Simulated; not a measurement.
# Hg6S4Cl4, a composed functional: a self-consistent calculation at fixed positions

Program: an electronic-structure code (development build), plane waves with its own PAW datasets. The cell is a slab in vacuum. It was generated, and needn't be a real material.

## Input

Lengths are in Å, energies in eV and positions fractional. Keys for the starting density, mixing and convergence are left out.

```yaml
crystal:
  lattice:
    - [7.510725, 0.0, 0.0]
    - [-0.008424, -12.256488, 0.0]
    - [0.0, 0.0, 20.3602153]
  atoms:
    - { symbol: Hg, position: [0.176504, 0.569265, 0.45443336] }
    - { symbol: Hg, position: [0.600457, 0.324805, 0.50187957] }
    - { symbol: Hg, position: [0.242322, 0.811592, 0.45360263] }
    - { symbol: Hg, position: [0.174965, 0.312874, 0.41748085] }
    - { symbol: Hg, position: [0.231302, 0.160165, 0.58251915] }
    - { symbol: Hg, position: [0.815561, 0.962671, 0.47463403] }
    - { symbol: S, position: [0.384641, 0.700119, 0.48925633] }
    - { symbol: S, position: [0.399277, 0.161024, 0.46429813] }
    - { symbol: S, position: [0.661272, 0.938478, 0.55630083] }
    - { symbol: S, position: [0.721529, 0.460059, 0.56490397] }
    - { symbol: Cl, position: [0.911817, 0.194217, 0.47110174] }
    - { symbol: Cl, position: [0.212203, 0.415492, 0.56972066] }
    - { symbol: Cl, position: [0.18199, 0.935236, 0.55407722] }
    - { symbol: Cl, position: [0.878084, 0.693694, 0.47795542] }
kpoints:
  mp_grid: { grid: [3, 2, 1], shift: [0.0, 0.0, 0.0] }
magnetization:
  spin_polarized: false
scf:
  occupations: { method: fermi_dirac, width: 0.1424 }
  lower_state_search: "off"
hamiltonian:
  pseudopotentials: { kind: paw }
  xc: { exchange: { b88: 0.37, slater: 0.63 }, correlation: pbesol }
efield:
  axis: 3
  dipole_correction: true
  amplitude: -0.262
basis:
  ecutwfc: 420
```

## Result

- Free energy: -89302.2951 eV per cell, -6378.7354 eV per atom (its zero depends on the PAW datasets)
- Energy extrapolated to zero smearing: -89301.9154 eV per cell
- Valence electrons: 172
- k-points at the start of the run: 4
- Spin: not polarised

Electrons near each atom are the smooth valence density's integral over a sphere (radii in Å: Hg 1.40, S 1.32, Cl 1.28). The spheres may overlap, only waves up to 11 Å⁻¹ are summed, and the values aren't ionic charges.

| Atom | Electrons |
|---|---|
| Hg 1 | 18.50 |
| Hg 2 | 18.57 |
| Hg 3 | 19.06 |
| Hg 4 | 18.41 |
| Hg 5 | 18.34 |
| Hg 6 | 18.72 |
| S 7 | 6.15 |
| S 8 | 5.00 |
| S 9 | 5.40 |
| S 10 | 5.02 |
| Cl 11 | 6.08 |
| Cl 12 | 6.00 |
| Cl 13 | 6.07 |
| Cl 14 | 6.03 |

Long-wave Fourier components of the smooth valence density, as its integral over the cell times exp(-iG·r), in electrons:

| h k l | d, Å | Re | Im |
|---|---|---|---|
| 0 0 1 | 20.360 | -160 | -8.15 |
| 0 1 0 | 12.257 | 3.86 | -20.2 |
| 0 1 1 | 10.501 | 2.94 | 23.5 |
| 0 1 -1 | 10.501 | -10.7 | 9.36 |
| 0 0 2 | 10.180 | 129 | 16.3 |
| 0 1 2 | 7.831 | -8.83 | -18.4 |
| 0 1 -2 | 7.831 | 16.7 | 5.18 |
| 1 0 0 | 7.511 | 14.1 | -42.5 |
| 1 0 1 | 7.047 | -17.2 | 29.2 |
| 1 0 -1 | 7.047 | -7.00 | 43.2 |
| 0 0 3 | 6.787 | -86.8 | -24.2 |
| 1 -1 0 | 6.406 | 5.65 | 5.87 |
| 1 1 0 | 6.402 | 0.76 | 21.7 |
| 0 2 0 | 6.128 | -16.3 | 17.8 |

This state isn't known to be the ground state.
